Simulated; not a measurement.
# OsBi2, PBE: a self-consistent calculation at fixed positions

Program: an electronic-structure code (development build), plane waves with its own PAW datasets. The cell is a known structure type with other elements put in, then strained and with its atoms displaced. It was generated, and needn't be a real material.

## Input

Lengths are in Å, energies in eV and positions fractional. Keys for the starting density, mixing and convergence are left out.

```yaml
crystal:
  lattice:
    - [0.009908, 3.267224, -0.001557]
    - [3.260571, 0.009908, -0.007936]
    - [1.650561, 1.641571, -6.306506]
  atoms:
    - { symbol: Os, position: [0.997071, 0.009657, 0.996315] }
    - { symbol: Bi, position: [0.356311, 0.362426, 0.273576] }
    - { symbol: Bi, position: [0.636082, 0.625615, 0.720106] }
kpoints:
  mp_grid: { grid: [6, 6, 3], shift: [0.0, 0.0, 0.0] }
magnetization:
  spin_polarized: false
scf:
  occupations: { method: fermi_dirac }
  lower_state_search: "off"
hamiltonian:
  pseudopotentials: { kind: paw }
  xc: pbe
basis:
  ecutwfc: 420
```

## Result

- Free energy: -36176.1126 eV per cell, -12058.7042 eV per atom (its zero depends on the PAW datasets)
- Energy extrapolated to zero smearing: -36176.0859 eV per cell
- Valence electrons: 46
- k-points at the start of the run: 56
- Spin: not polarised

Electrons near each atom are the smooth valence density's integral over a sphere (radii in Å: Os 1.40, Bi 1.40). The spheres may overlap, only waves up to 11 Å⁻¹ are summed, and the values aren't ionic charges.

| Atom | Electrons |
|---|---|
| Os 1 | 14.78 |
| Bi 2 | 12.94 |
| Bi 3 | 12.94 |

Long-wave Fourier components of the smooth valence density, as its integral over the cell times exp(-iG·r), in electrons:

| h k l | d, Å | Re | Im |
|---|---|---|---|
| 0 0 1 | 6.302 | 9.72 | 0.24 |
| 1 0 1 | 3.163 | -1.24 | -0.08 |
| 1 0 0 | 3.162 | -0.99 | -0.08 |
| 0 1 1 | 3.160 | -0.56 | -0.95 |
| 0 1 0 | 3.153 | -1.65 | -1.01 |
| 0 0 2 | 3.151 | -6.15 | -0.18 |
| 0 1 2 | 2.582 | 19.2 | 0.78 |
| 1 0 2 | 2.580 | 18.8 | 1.21 |
| 1 0 -1 | 2.578 | 19.0 | 0.01 |
| 0 1 -1 | 2.570 | 18.5 | -0.45 |
| 1 1 1 | 2.315 | 17.8 | 0.78 |
| 1 -1 0 | 2.301 | 17.7 | 0.37 |
| 1 1 2 | 2.176 | 3.82 | -0.19 |
| 1 1 0 | 2.170 | 4.44 | -0.34 |

This state isn't known to be the ground state.
